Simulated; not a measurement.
# Si6NaMnCs2, a composed functional: a self-consistent calculation at fixed positions

Program: an electronic-structure code (development build), plane waves with its own PAW datasets. The cell is a known structure type with other elements put in, at an estimated volume. It was generated, and needn't be a real material.

## Input

Lengths are in Å, energies in eV and positions fractional. Keys for the starting density, mixing and convergence are left out.

```yaml
crystal:
  lattice:
    - [0.0, 4.622845, 4.622845]
    - [4.622845, 0.0, 4.622845]
    - [4.622845, 4.622845, 0.0]
  atoms:
    - { symbol: Si, position: [0.785, 0.215, 0.215] }
    - { symbol: Si, position: [0.215, 0.785, 0.215] }
    - { symbol: Si, position: [0.215, 0.785, 0.785] }
    - { symbol: Si, position: [0.785, 0.215, 0.785] }
    - { symbol: Si, position: [0.215, 0.215, 0.785] }
    - { symbol: Si, position: [0.785, 0.785, 0.215] }
    - { symbol: Na, position: [0.5, 0.5, 0.5] }
    - { symbol: Mn, position: [0.0, 0.0, 0.0] }
    - { symbol: Cs, position: [0.25, 0.25, 0.25] }
    - { symbol: Cs, position: [0.75, 0.75, 0.75] }
kpoints:
  mp_grid: { grid: [2, 2, 2], shift: [0, 0, 0] }
magnetization:
  spin_polarized: false
scf:
  occupations: { method: fermi_dirac }
hamiltonian:
  pseudopotentials: { kind: paw }
  xc: { exchange: pbesol, correlation: pbesol, exx: { coeff: 0.139 } }
basis:
  ecutwfc: 420
```

## Result

The hybrid ran on the mesh above. Its free energy and density were then corrected to a 4×4×4 mesh, by adding the change that a PBEsol run showed between the two meshes.

- Free energy: -20288.1676 eV per cell, -2028.8168 eV per atom (its zero depends on the PAW datasets)
- Valence electrons: 66
- k-points at the start of the run: 3
- Spin: not polarised

Electrons near each atom are the smooth valence density's integral over a sphere (radii in Å: Si 1.40, Na 1.40, Mn 1.40, Cs 1.40). The spheres may overlap, only waves up to 11 Å⁻¹ are summed, and the values aren't ionic charges.

| Atom | Electrons |
|---|---|
| Si 1 | 3.61 |
| Si 2 | 3.61 |
| Si 3 | 3.61 |
| Si 4 | 3.61 |
| Si 5 | 3.61 |
| Si 6 | 3.61 |
| Na 7 | 8.74 |
| Mn 8 | 17.06 |
| Cs 9 | 6.79 |
| Cs 10 | 6.79 |

Long-wave Fourier components of the smooth valence density, as its integral over the cell times exp(-iG·r), in electrons:

| h k l | d, Å | Re | Im |
|---|---|---|---|
| 0 0 1 | 5.338 | 8.74 | 0.00 |
| 0 1 0 | 5.338 | 8.74 | 0.00 |
| 1 0 0 | 5.338 | 8.74 | 0.00 |
| 1 1 1 | 5.338 | 8.74 | 0.00 |
| 0 1 1 | 4.623 | 14.8 | 0.00 |
| 1 0 1 | 4.623 | 14.8 | 0.00 |
| 1 1 0 | 4.623 | 14.8 | 0.00 |
| 1 2 1 | 3.269 | 23.0 | 0.00 |
| 2 1 1 | 3.269 | 23.0 | 0.00 |
| 0 1 -1 | 3.269 | 23.0 | 0.00 |
| 1 0 -1 | 3.269 | 23.0 | 0.00 |
| 1 1 2 | 3.269 | 23.0 | 0.00 |
| 1 -1 0 | 3.269 | 23.0 | 0.00 |
| 0 1 2 | 2.788 | 3.45 | 0.00 |

This state isn't known to be the ground state.
